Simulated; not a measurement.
# Lu2As2O8, r2SCAN: a self-consistent calculation at fixed positions

Program: an electronic-structure code (development build), plane waves with its own PAW datasets. The cell is a slab in vacuum. It was generated, and needn't be a real material.

## Input

Lengths are in Å, energies in eV and positions fractional. Keys for the starting density, mixing and convergence are left out.

```yaml
crystal:
  lattice:
    - [5.842247, 0.0, 0.0]
    - [1.684302, -5.51287, 0.0]
    - [0.0, 0.0, 20.53731379]
  atoms:
    - { symbol: Lu, position: [0.303247, 0.804633, 0.41388081] }
    - { symbol: Lu, position: [0.173424, 0.64308, 0.58611919] }
    - { symbol: As, position: [0.932527, 0.421537, 0.47257045] }
    - { symbol: As, position: [0.550736, 0.034207, 0.52981655] }
    - { symbol: O, position: [0.666671, 0.517958, 0.43578875] }
    - { symbol: O, position: [0.563711, 0.047628, 0.44880461] }
    - { symbol: O, position: [0.029818, 0.161833, 0.43330684] }
    - { symbol: O, position: [0.36536, 0.847409, 0.53079472] }
    - { symbol: O, position: [0.82203, 0.918197, 0.57031332] }
    - { symbol: O, position: [0.115803, 0.597285, 0.47132807] }
    - { symbol: O, position: [0.444047, 0.287768, 0.57024673] }
    - { symbol: O, position: [0.911981, 0.391373, 0.55491755] }
kpoints:
  mp_grid: { grid: [3, 3, 1], shift: [0.0, 0.0, 0.0] }
magnetization:
  spin_polarized: false
scf:
  occupations: { method: fermi_dirac }
  lower_state_search: "off"
hamiltonian:
  pseudopotentials: { kind: paw }
  xc: r2scan
efield:
  axis: 3
  dipole_correction: true
basis:
  ecutwfc: 500
```

## Result

- Free energy: -43767.4000 eV per cell, -3647.2833 eV per atom (its zero depends on the PAW datasets)
- Energy extrapolated to zero smearing: -43767.4000 eV per cell
- Valence electrons: 128
- k-points at the start of the run: 5
- Spin: not polarised

Electrons near each atom are the smooth valence density's integral over a sphere (radii in Å: Lu 1.40, As 1.40, O 0.95). The spheres may overlap, only waves up to 11 Å⁻¹ are summed, and the values aren't ionic charges.

| Atom | Electrons |
|---|---|
| Lu 1 | 22.73 |
| Lu 2 | 22.80 |
| As 3 | 17.00 |
| As 4 | 16.70 |
| O 5 | 5.80 |
| O 6 | 5.78 |
| O 7 | 5.85 |
| O 8 | 5.82 |
| O 9 | 5.75 |
| O 10 | 5.87 |
| O 11 | 5.86 |
| O 12 | 5.73 |

Long-wave Fourier components of the smooth valence density, as its integral over the cell times exp(-iG·r), in electrons:

| h k l | d, Å | Re | Im |
|---|---|---|---|
| 0 0 1 | 20.537 | -116 | 0.79 |
| 0 0 2 | 10.269 | 85.5 | -1.27 |
| 0 0 3 | 6.846 | -43.8 | 1.25 |
| 1 0 0 | 5.587 | 2.38 | -25.6 |
| 0 1 0 | 5.513 | -4.27 | 23.7 |
| 1 0 1 | 5.391 | -2.50 | 24.9 |
| 1 0 -1 | 5.391 | -1.51 | 17.0 |
| 0 1 1 | 5.324 | 4.62 | -24.9 |
| 0 1 -1 | 5.324 | 2.59 | -13.9 |
| 0 0 4 | 5.134 | 2.68 | -0.72 |
| 1 0 2 | 4.908 | 1.73 | -14.2 |
| 1 0 -2 | 4.908 | 0.27 | -2.94 |
| 0 1 2 | 4.857 | -3.40 | 16.2 |
| 0 1 -2 | 4.857 | -0.31 | -0.25 |

This state isn't known to be the ground state.
